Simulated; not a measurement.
# OC, PBE: a self-consistent calculation at fixed positions

Program: an electronic-structure code (development build), plane waves with its own PAW datasets. The cell is a known structure type with other elements put in, at an estimated volume. It was generated, and needn't be a real material.

## Input

Lengths are in Å, energies in eV and positions fractional. Keys for the starting density, mixing and convergence are left out.

```yaml
crystal:
  lattice:
    - [0.0, 1.967942, 1.967942]
    - [1.967942, 0.0, 1.967942]
    - [1.967942, 1.967942, 0.0]
  atoms:
    - { symbol: O, position: [0.5, 0.5, 0.5] }
    - { symbol: C, position: [0.0, 0.0, 0.0] }
kpoints:
  mp_grid: { grid: [8, 8, 8], shift: [0.0, 0.0, 0.0] }
magnetization:
  spin_polarized: false
scf:
  occupations: { method: methfessel_paxton, width: 0.0314 }
  lower_state_search: "off"
hamiltonian:
  pseudopotentials: { kind: paw }
  xc: pbe
basis:
  ecutwfc: 420
```

## Result

- Free energy: -811.1102 eV per cell, -405.5551 eV per atom (its zero depends on the PAW datasets)
- Energy extrapolated to zero smearing: -811.1102 eV per cell
- Valence electrons: 10
- k-points at the start of the run: 29
- Spin: not polarised

Electrons near each atom are the smooth valence density's integral over a sphere (radii in Å: O 0.95, C 1.06). The spheres may overlap, only waves up to 11 Å⁻¹ are summed, and the values aren't ionic charges.

| Atom | Electrons |
|---|---|
| O 1 | 5.48 |
| C 2 | 3.15 |

Long-wave Fourier components of the smooth valence density, as its integral over the cell times exp(-iG·r), in electrons:

| h k l | d, Å | Re | Im |
|---|---|---|---|
| 0 1 0 | 2.272 | -2.05 | 0.00 |
| 1 0 0 | 2.272 | -2.05 | 0.00 |
| 1 1 1 | 2.272 | -2.05 | 0.00 |
| 0 0 1 | 2.272 | -2.05 | 0.00 |
| 0 1 1 | 1.968 | 3.88 | 0.00 |
| 1 0 1 | 1.968 | 3.88 | 0.00 |
| 1 1 0 | 1.968 | 3.88 | 0.00 |
| 1 1 2 | 1.391 | 1.76 | 0.00 |
| 1 -1 0 | 1.391 | 1.76 | 0.00 |
| 0 1 -1 | 1.391 | 1.76 | 0.00 |
| 1 0 -1 | 1.391 | 1.76 | 0.00 |
| 1 2 1 | 1.391 | 1.76 | 0.00 |
| 2 1 1 | 1.391 | 1.76 | 0.00 |
| 0 1 2 | 1.187 | -0.84 | 0.00 |

This state isn't known to be the ground state.
